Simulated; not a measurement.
# Bi2Pd4, a composed functional: a self-consistent calculation at fixed positions

Program: an electronic-structure code (development build), plane waves with its own PAW datasets. The cell is a known structure type with other elements put in, then strained and with its atoms displaced. It was generated, and needn't be a real material.

## Input

Lengths are in Å, energies in eV and positions fractional. Keys for the starting density, mixing and convergence are left out.

```yaml
crystal:
  lattice:
    - [0.056722, 3.782806, 3.717863]
    - [3.778529, -0.06917, 3.843755]
    - [3.679292, 3.809461, 0.030067]
  atoms:
    - { symbol: Bi, position: [0.983405, 0.025193, 0.997859] }
    - { symbol: Bi, position: [0.225422, 0.263353, 0.246004] }
    - { symbol: Pd, position: [0.598884, 0.628815, 0.651013] }
    - { symbol: Pd, position: [0.136479, 0.671598, 0.585928] }
    - { symbol: Pd, position: [0.605982, 0.623351, 0.149223] }
    - { symbol: Pd, position: [0.61627, 0.169241, 0.6044] }
kpoints:
  mp_grid: { grid: [3, 2, 3], shift: [0, 0, 0] }
magnetization:
  spin_polarized: false
scf:
  occupations: { method: fermi_dirac, width: 0.0398 }
hamiltonian:
  pseudopotentials: { kind: paw }
  xc: { exchange: pbesol, correlation: pbesol, exx: { coeff: 0.146 } }
basis:
  ecutwfc: 420
```

## Result

The hybrid ran on the mesh above. Its free energy and density were then corrected to a 4×4×4 mesh, by adding the change that a PBEsol run showed between the two meshes.

- Free energy: -52209.2169 eV per cell, -8701.5362 eV per atom (its zero depends on the PAW datasets)
- Valence electrons: 102
- k-points at the start of the run: 10
- Spin: not polarised

Electrons near each atom are the smooth valence density's integral over a sphere (radii in Å: Bi 1.40, Pd 1.40). The spheres may overlap, only waves up to 11 Å⁻¹ are summed, and the values aren't ionic charges.

| Atom | Electrons |
|---|---|
| Bi 1 | 12.76 |
| Bi 2 | 12.80 |
| Pd 3 | 17.49 |
| Pd 4 | 17.58 |
| Pd 5 | 17.59 |
| Pd 6 | 17.52 |

Long-wave Fourier components of the smooth valence density, as its integral over the cell times exp(-iG·r), in electrons:

| h k l | d, Å | Re | Im |
|---|---|---|---|
| 0 1 0 | 4.460 | -10.6 | 8.47 |
| 1 1 1 | 4.355 | -12.9 | -8.04 |
| 0 0 1 | 4.304 | -12.9 | 5.90 |
| 1 0 0 | 4.265 | -12.3 | 6.69 |
| 1 0 1 | 3.830 | 0.69 | -0.60 |
| 1 1 0 | 3.762 | 11.5 | -2.18 |
| 0 1 1 | 3.698 | 0.65 | -0.85 |
| 0 1 -1 | 2.718 | 13.2 | -3.45 |
| 1 2 1 | 2.694 | 13.5 | -1.30 |
| 1 -1 0 | 2.674 | 13.9 | 0.76 |
| 2 1 1 | 2.651 | 13.5 | 3.23 |
| 1 1 2 | 2.646 | 13.7 | 6.10 |
| 1 0 -1 | 2.584 | 13.3 | 4.42 |
| 1 -1 1 | 2.330 | 23.8 | -10.1 |

This state isn't known to be the ground state.
